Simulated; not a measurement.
# Cd4Tm2, PBE: a self-consistent calculation at fixed positions

Program: an electronic-structure code (development build), plane waves with its own PAW datasets. The cell is a known structure type with other elements put in, then strained and with its atoms displaced. It was generated, and needn't be a real material.

## Input

Lengths are in Å, energies in eV and positions fractional. Keys for the starting density, mixing and convergence are left out.

```yaml
crystal:
  lattice:
    - [-2.501964, 3.918187, 4.278507]
    - [4.992863, -0.000397, -0.006094]
    - [2.501342, 3.909582, -4.270999]
  atoms:
    - { symbol: Cd, position: [0.163952, 0.089423, 0.873648], spin: 0.0 }
    - { symbol: Cd, position: [0.642885, 0.151854, 0.333208], spin: 0.0 }
    - { symbol: Cd, position: [0.861866, 0.86297, 0.139099], spin: 0.0 }
    - { symbol: Cd, position: [0.384225, 0.874388, 0.673375], spin: 0.0 }
    - { symbol: Tm, position: [0.79316, 0.544739, 0.66669], spin: 2.0 }
    - { symbol: Tm, position: [0.185, 0.362109, 0.301183], spin: -2.0 }
kpoints:
  mp_grid: { grid: [3, 4, 3], shift: [0.0, 0.5, 0.0] }
magnetization:
  spin_polarized: true
scf:
  occupations: { method: fermi_dirac, width: 0.0302 }
hamiltonian:
  pseudopotentials: { kind: paw }
  xc: pbe
basis:
  ecutwfc: 420
```

## Result

- Free energy: -58841.4423 eV per cell, -9806.9071 eV per atom (its zero depends on the PAW datasets)
- Energy extrapolated to zero smearing: -58841.4049 eV per cell
- Valence electrons: 126
- k-points at the start of the run: 18
- Spin: collinear
- Total spin moment of the cell: about 2.5 μB

Electrons near each atom are the smooth valence density's integral over a sphere (radii in Å: Cd 1.40, Tm 1.40). The spheres may overlap, only waves up to 11 Å⁻¹ are summed, and the values aren't ionic charges. The spin moments are the program's own, from other spheres that don't overlap.

| Atom | Electrons | Spin moment, μB |
|---|---|---|
| Cd 1 | 18.85 | 0.00 |
| Cd 2 | 18.82 | 0.00 |
| Cd 3 | 18.90 | 0.00 |
| Cd 4 | 18.82 | 0.00 |
| Tm 5 | 20.74 | 1.25 |
| Tm 6 | 20.77 | 1.26 |

Long-wave Fourier components of the smooth valence density, as its integral over the cell times exp(-iG·r), in electrons:

| h k l | d, Å | Re | Im |
|---|---|---|---|
| 1 0 0 | 5.777 | 9.76 | 1.33 |
| 0 0 1 | 5.766 | -9.77 | -2.29 |
| 1 -1 -1 | 4.315 | -1.96 | 9.05 |
| 0 1 0 | 4.306 | 15.4 | -7.08 |
| 1 0 -1 | 4.272 | 10.0 | 0.06 |
| 1 -1 0 | 4.210 | 6.67 | -8.97 |
| 0 1 1 | 4.209 | -4.78 | 4.60 |
| 1 0 1 | 3.914 | 25.7 | -13.0 |
| 2 -1 -1 | 3.003 | -19.9 | 6.69 |
| 1 -1 -2 | 3.000 | 20.7 | -5.64 |
| 1 1 0 | 2.997 | -22.7 | -9.48 |
| 0 1 -1 | 2.994 | 36.2 | 4.56 |
| 2 -1 0 | 2.901 | 58.8 | -9.43 |
| 1 1 1 | 2.897 | 63.1 | 8.60 |

A later search on this cell and these settings reached a state 3.3 meV per atom lower, so the state above isn't the ground state. An open f shell has many self-consistent states, and a run often ends in a higher one.
